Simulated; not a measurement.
# Ru4Au2Ca2, PBE: a self-consistent calculation at fixed positions

Program: an electronic-structure code (development build), plane waves with its own PAW datasets. The cell is a known structure type with other elements put in, at an estimated volume. It was generated, and needn't be a real material.

## Input

Lengths are in Å, energies in eV and positions fractional. Keys for the starting density, mixing and convergence are left out.

```yaml
crystal:
  lattice:
    - [4.159971, 0.0, 0.0]
    - [2.079986, -4.898802, 0.0]
    - [0.0, 0.0, -6.925142]
  atoms:
    - { symbol: Ru, position: [0.36418, 0.27164, 0.94871] }
    - { symbol: Ru, position: [0.63582, 0.72836, 0.44871] }
    - { symbol: Ru, position: [0.63582, 0.72836, 0.05129] }
    - { symbol: Ru, position: [0.36418, 0.27164, 0.55129] }
    - { symbol: Au, position: [0.78843, 0.42314, 0.75] }
    - { symbol: Au, position: [0.21157, 0.57686, 0.25] }
    - { symbol: Ca, position: [0.07451, 0.85098, 0.75] }
    - { symbol: Ca, position: [0.92549, 0.14902, 0.25] }
kpoints:
  mp_grid: { grid: [5, 4, 3], shift: [0.0, 0.0, 0.5] }
magnetization:
  spin_polarized: false
scf:
  occupations: { method: fermi_dirac }
  lower_state_search: "off"
hamiltonian:
  pseudopotentials: { kind: paw }
  xc: pbe
basis:
  ecutwfc: 420
```

## Result

- Free energy: -53443.8036 eV per cell, -6680.4754 eV per atom (its zero depends on the PAW datasets)
- Energy extrapolated to zero smearing: -53443.6345 eV per cell
- Valence electrons: 122
- k-points at the start of the run: 22
- Spin: not polarised

Electrons near each atom are the smooth valence density's integral over a sphere (radii in Å: Ru 1.40, Au 1.40, Ca 1.40). The spheres may overlap, only waves up to 11 Å⁻¹ are summed, and the values aren't ionic charges.

| Atom | Electrons |
|---|---|
| Ru 1 | 15.13 |
| Ru 2 | 15.13 |
| Ru 3 | 15.13 |
| Ru 4 | 15.13 |
| Au 5 | 18.27 |
| Au 6 | 18.27 |
| Ca 7 | 8.67 |
| Ca 8 | 8.67 |

Long-wave Fourier components of the smooth valence density, as its integral over the cell times exp(-iG·r), in electrons:

| h k l | d, Å | Re | Im |
|---|---|---|---|
| 0 1 0 | 4.899 | -25.6 | 0.00 |
| 0 1 1 | 3.999 | 17.0 | 0.00 |
| 0 1 -1 | 3.999 | -17.0 | 0.00 |
| 1 0 0 | 3.829 | -11.8 | 0.00 |
| 1 1 0 | 3.829 | -11.8 | 0.00 |
| 0 0 2 | 3.463 | -4.13 | 0.00 |
| 1 0 1 | 3.351 | -9.12 | 0.00 |
| 1 0 -1 | 3.351 | 9.12 | 0.00 |
| 1 1 1 | 3.351 | 9.12 | 0.00 |
| 1 1 -1 | 3.351 | -9.12 | 0.00 |
| 0 1 2 | 2.828 | 9.22 | 0.00 |
| 0 1 -2 | 2.828 | 9.22 | 0.00 |
| 1 2 0 | 2.569 | 15.8 | 0.00 |
| 1 -1 0 | 2.569 | 15.8 | 0.00 |

This state isn't known to be the ground state.
